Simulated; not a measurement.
# S6PdTa2, PBE: a self-consistent calculation at fixed positions

Program: an electronic-structure code (development build), plane waves with its own PAW datasets. The cell is strained, with displaced atoms. It was generated, and needn't be a real material.

## Input

Lengths are in Å, energies in eV and positions fractional. Keys for the starting density, mixing and convergence are left out.

```yaml
crystal:
  lattice:
    - [-0.000518, 3.14155, 0.024455]
    - [5.674312, -1.571707, -0.01186]
    - [-1.514882, 1.503861, -8.582586]
  atoms:
    - { symbol: S, position: [0.963696, 0.816927, 0.756064] }
    - { symbol: S, position: [0.03568, 0.257656, 0.255759] }
    - { symbol: Pd, position: [0.99436, 0.963351, 0.996817] }
    - { symbol: S, position: [0.733627, 0.677186, 0.120933] }
    - { symbol: S, position: [0.248876, 0.301908, 0.861226] }
    - { symbol: Ta, position: [0.320964, 0.960615, 0.292621] }
    - { symbol: Ta, position: [0.611434, 0.055956, 0.680859] }
    - { symbol: S, position: [0.329217, 0.199983, 0.539663] }
    - { symbol: S, position: [0.621458, 0.754481, 0.482164] }
kpoints:
  mp_grid: { grid: [6, 3, 2], shift: [0.5, 0.5, 0.0] }
magnetization:
  spin_polarized: false
scf:
  occupations: { method: fermi_dirac, width: 0.1308 }
  lower_state_search: "off"
hamiltonian:
  pseudopotentials: { kind: paw }
  xc: pbe
basis:
  ecutwfc: 420
```

## Result

- Free energy: -32251.4542 eV per cell, -3583.4949 eV per atom (its zero depends on the PAW datasets)
- Energy extrapolated to zero smearing: -32251.3980 eV per cell
- Valence electrons: 80
- k-points at the start of the run: 18
- Spin: not polarised

Electrons near each atom are the smooth valence density's integral over a sphere (radii in Å: S 1.32, Pd 1.40, Ta 1.40). The spheres may overlap, only waves up to 11 Å⁻¹ are summed, and the values aren't ionic charges.

| Atom | Electrons |
|---|---|
| S 1 | 5.99 |
| S 2 | 5.51 |
| Pd 3 | 17.81 |
| S 4 | 5.61 |
| S 5 | 5.48 |
| Ta 6 | 11.49 |
| Ta 7 | 12.39 |
| S 8 | 6.03 |
| S 9 | 5.56 |

Long-wave Fourier components of the smooth valence density, as its integral over the cell times exp(-iG·r), in electrons:

| h k l | d, Å | Re | Im |
|---|---|---|---|
| 0 0 1 | 8.594 | 5.65 | 0.84 |
| 0 1 0 | 5.588 | 34.7 | 2.14 |
| 0 1 -1 | 5.107 | 0.15 | 2.30 |
| 0 1 1 | 4.352 | 8.69 | 6.12 |
| 0 0 2 | 4.297 | -0.28 | -2.26 |
| 0 1 -2 | 3.734 | 0.42 | 6.01 |
| 0 1 2 | 3.152 | 2.12 | 2.95 |
| 1 0 0 | 3.008 | 5.36 | -1.76 |
| 1 -1 1 | 2.997 | 12.2 | -2.02 |
| 1 -1 0 | 2.965 | 11.4 | -4.57 |
| 1 0 1 | 2.945 | 11.1 | -0.60 |
| 0 0 3 | 2.865 | 13.9 | 3.55 |
| 0 2 -1 | 2.804 | 5.57 | 7.22 |
| 0 2 0 | 2.794 | 8.51 | 3.98 |

This state isn't known to be the ground state.
